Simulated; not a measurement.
# Zr2Br2, BLYP: a self-consistent calculation at fixed positions

Program: an electronic-structure code (development build), plane waves with its own PAW datasets. The cell matches entry 4343762 of the Crystallography Open Database, at 0.979 times its volume per atom.

## Input

Lengths are in Å, energies in eV and positions fractional. Keys for the starting density, mixing and convergence are left out.

```yaml
crystal:
  lattice:
    - [1.73916731, 1.00411083, 9.29085011]
    - [-1.73916731, 1.00411083, 9.29085011]
    - [0.0, -2.00822167, 9.29085011]
  atoms:
    - { symbol: Zr, position: [0.2092, 0.2092, 0.2092] }
    - { symbol: Zr, position: [0.7908, 0.7908, 0.7908] }
    - { symbol: Br, position: [0.3917, 0.3917, 0.3917] }
    - { symbol: Br, position: [0.6083, 0.6083, 0.6083] }
kpoints:
  mp_grid: { grid: [6, 6, 6], shift: [0.5, 0.5, 0.5] }
magnetization:
  spin_polarized: false
scf:
  occupations: { method: fermi_dirac }
  lower_state_search: "off"
hamiltonian:
  pseudopotentials: { kind: paw }
  xc: blyp
basis:
  ecutwfc: 420
```

## Result

- Free energy: -13986.3110 eV per cell, -3496.5777 eV per atom (its zero depends on the PAW datasets)
- Energy extrapolated to zero smearing: -13986.2977 eV per cell
- Valence electrons: 38
- k-points at the start of the run: 28
- Spin: not polarised

Electrons near each atom are the smooth valence density's integral over a sphere (radii in Å: Zr 1.40, Br 1.40). The spheres may overlap, only waves up to 11 Å⁻¹ are summed, and the values aren't ionic charges.

| Atom | Electrons |
|---|---|
| Zr 1 | 10.03 |
| Zr 2 | 10.03 |
| Br 3 | 6.24 |
| Br 4 | 6.24 |

Long-wave Fourier components of the smooth valence density, as its integral over the cell times exp(-iG·r), in electrons:

| h k l | d, Å | Re | Im |
|---|---|---|---|
| 1 1 1 | 9.291 | -9.56 | 0.00 |
| 2 2 2 | 4.645 | -5.99 | 0.00 |
| 3 3 3 | 3.097 | 2.96 | 0.00 |
| 0 0 1 | 2.995 | -1.40 | 0.00 |
| 0 1 0 | 2.995 | -1.40 | 0.00 |
| 1 0 0 | 2.995 | -1.40 | 0.00 |
| 1 1 0 | 2.944 | -8.89 | 0.00 |
| 0 1 1 | 2.944 | -8.89 | 0.00 |
| 1 0 1 | 2.944 | -8.89 | 0.00 |
| 1 2 1 | 2.765 | 0.98 | 0.00 |
| 1 1 2 | 2.765 | 0.98 | 0.00 |
| 2 1 1 | 2.765 | 0.98 | 0.00 |
| 2 2 1 | 2.650 | 13.9 | 0.00 |
| 1 2 2 | 2.650 | 13.9 | 0.00 |

This state isn't known to be the ground state.
